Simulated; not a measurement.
# SbO2Rh2, a composed functional: a self-consistent calculation at fixed positions

Program: an electronic-structure code (development build), plane waves with its own PAW datasets. The cell is a slab in vacuum. It was generated, and needn't be a real material.

## Input

Lengths are in Å, energies in eV and positions fractional. Keys for the starting density, mixing and convergence are left out.

```yaml
crystal:
  lattice:
    - [3.298159, 0.0, 0.0]
    - [-0.019593, -3.356381, 0.0]
    - [0.0, 0.0, 21.087541]
  atoms:
    - { symbol: Sb, position: [0.086543, 0.060084, 0.40308161] }
    - { symbol: O, position: [0.124371, 0.51406, 0.5416787] }
    - { symbol: O, position: [0.611426, 0.020516, 0.54433077] }
    - { symbol: Rh, position: [0.58409, 0.526656, 0.48949735] }
    - { symbol: Rh, position: [0.131166, 0.989231, 0.59691839] }
kpoints:
  mp_grid: { grid: [6, 5, 1], shift: [0.0, 0.5, 0.0] }
magnetization:
  spin_polarized: false
scf:
  occupations: { method: fermi_dirac, width: 0.0277 }
  lower_state_search: "off"
hamiltonian:
  pseudopotentials: { kind: paw }
  xc: { exchange: { slater: 0.81, b88: 0.19 }, correlation: pbe }
efield:
  axis: 3
  dipole_correction: true
  amplitude: -0.175
basis:
  ecutwfc: 420
```

## Result

- Free energy: -19946.2315 eV per cell, -3989.2463 eV per atom (its zero depends on the PAW datasets)
- Energy extrapolated to zero smearing: -19946.2223 eV per cell
- Valence electrons: 61
- k-points at the start of the run: 16
- Spin: not polarised

Electrons near each atom are the smooth valence density's integral over a sphere (radii in Å: Sb 1.40, O 0.95, Rh 1.40). The spheres may overlap, only waves up to 11 Å⁻¹ are summed, and the values aren't ionic charges.

| Atom | Electrons |
|---|---|
| Sb 1 | 12.95 |
| O 2 | 5.69 |
| O 3 | 5.67 |
| Rh 4 | 16.67 |
| Rh 5 | 16.44 |

Long-wave Fourier components of the smooth valence density, as its integral over the cell times exp(-iG·r), in electrons:

| h k l | d, Å | Re | Im |
|---|---|---|---|
| 0 0 1 | 21.087 | -54.2 | 3.25 |
| 0 0 2 | 10.544 | 36.7 | -5.81 |
| 0 0 3 | 7.029 | -15.6 | 7.15 |
| 0 0 4 | 5.272 | -1.29 | -7.09 |
| 0 0 5 | 4.218 | 9.48 | 5.80 |
| 0 0 6 | 3.515 | -8.61 | -3.83 |
| 0 1 0 | 3.356 | 9.02 | -1.02 |
| 0 1 1 | 3.315 | -7.60 | 2.77 |
| 0 1 -1 | 3.315 | -3.05 | -1.72 |
| 1 0 0 | 3.298 | 5.72 | -7.79 |
| 1 0 1 | 3.259 | -0.55 | 5.68 |
| 1 0 -1 | 3.259 | -5.25 | 5.08 |
| 0 1 2 | 3.198 | -0.56 | -3.14 |
| 0 1 -2 | 3.198 | -7.70 | 4.65 |

This state isn't known to be the ground state.
